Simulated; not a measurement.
# Co2H2Br2, r2SCAN: a self-consistent calculation at fixed positions

Program: an electronic-structure code (development build), plane waves with its own PAW datasets. The cell is a known structure type with other elements put in, at an estimated volume. It was generated, and needn't be a real material.

## Input

Lengths are in Å, energies in eV and positions fractional. Keys for the starting density, mixing and convergence are left out.

```yaml
crystal:
  lattice:
    - [3.894449, 0.0, 0.0]
    - [0.0, 3.894449, 0.0]
    - [0.0, 0.0, 6.338292]
  atoms:
    - { symbol: Co, position: [0.0, 0.5, 0.175], spin: 3.0 }
    - { symbol: Co, position: [0.5, 0.0, 0.825], spin: -3.0 }
    - { symbol: H, position: [0.0, 0.0, 0.0] }
    - { symbol: H, position: [0.5, 0.5, 0.0] }
    - { symbol: Br, position: [0.0, 0.5, 0.67] }
    - { symbol: Br, position: [0.5, 0.0, 0.33] }
kpoints:
  mp_grid: { grid: [5, 5, 3], shift: [0.5, 0.5, 0.0] }
magnetization:
  spin_polarized: true
scf:
  occupations: { method: fermi_dirac }
hamiltonian:
  pseudopotentials: { kind: paw }
  xc: r2scan
basis:
  ecutwfc: 500
```

## Result

- Free energy: -15877.5863 eV per cell, -2646.2644 eV per atom (its zero depends on the PAW datasets)
- Energy extrapolated to zero smearing: -15877.5535 eV per cell
- Valence electrons: 50
- k-points at the start of the run: 12
- Spin: collinear
- Total spin moment of the cell: about 0.0 μB

Electrons near each atom are the smooth valence density's integral over a sphere (radii in Å: Co 1.39, H 0.66, Br 1.40). The spheres may overlap, only waves up to 11 Å⁻¹ are summed, and the values aren't ionic charges. The spin moments are the program's own, from other spheres that don't overlap.

| Atom | Electrons | Spin moment, μB |
|---|---|---|
| Co 1 | 15.68 | 2.18 |
| Co 2 | 15.68 | -2.18 |
| H 3 | 0.55 | 0.00 |
| H 4 | 0.55 | 0.00 |
| Br 5 | 6.04 | -0.04 |
| Br 6 | 6.04 | 0.04 |

Long-wave Fourier components of the smooth valence density, as its integral over the cell times exp(-iG·r), in electrons:

| h k l | d, Å | Re | Im |
|---|---|---|---|
| 0 0 1 | 6.338 | 10.4 | 0.00 |
| 0 1 1 | 3.318 | 0.00 | 17.2 |
| 0 1 -1 | 3.318 | 0.00 | -17.2 |
| 1 0 1 | 3.318 | 0.00 | -17.2 |
| 1 0 -1 | 3.318 | 0.00 | 17.2 |
| 0 0 2 | 3.169 | -16.9 | 0.00 |
| 1 1 0 | 2.754 | -27.4 | 0.00 |
| 1 -1 0 | 2.754 | -27.4 | 0.00 |
| 1 1 1 | 2.526 | -7.33 | 0.00 |
| 1 1 -1 | 2.526 | -7.33 | 0.00 |
| 1 -1 1 | 2.526 | -7.33 | 0.00 |
| 1 -1 -1 | 2.526 | -7.33 | 0.00 |
| 0 1 2 | 2.458 | 0.00 | 21.1 |
| 0 1 -2 | 2.458 | 0.00 | -21.1 |

This state isn't known to be the ground state.
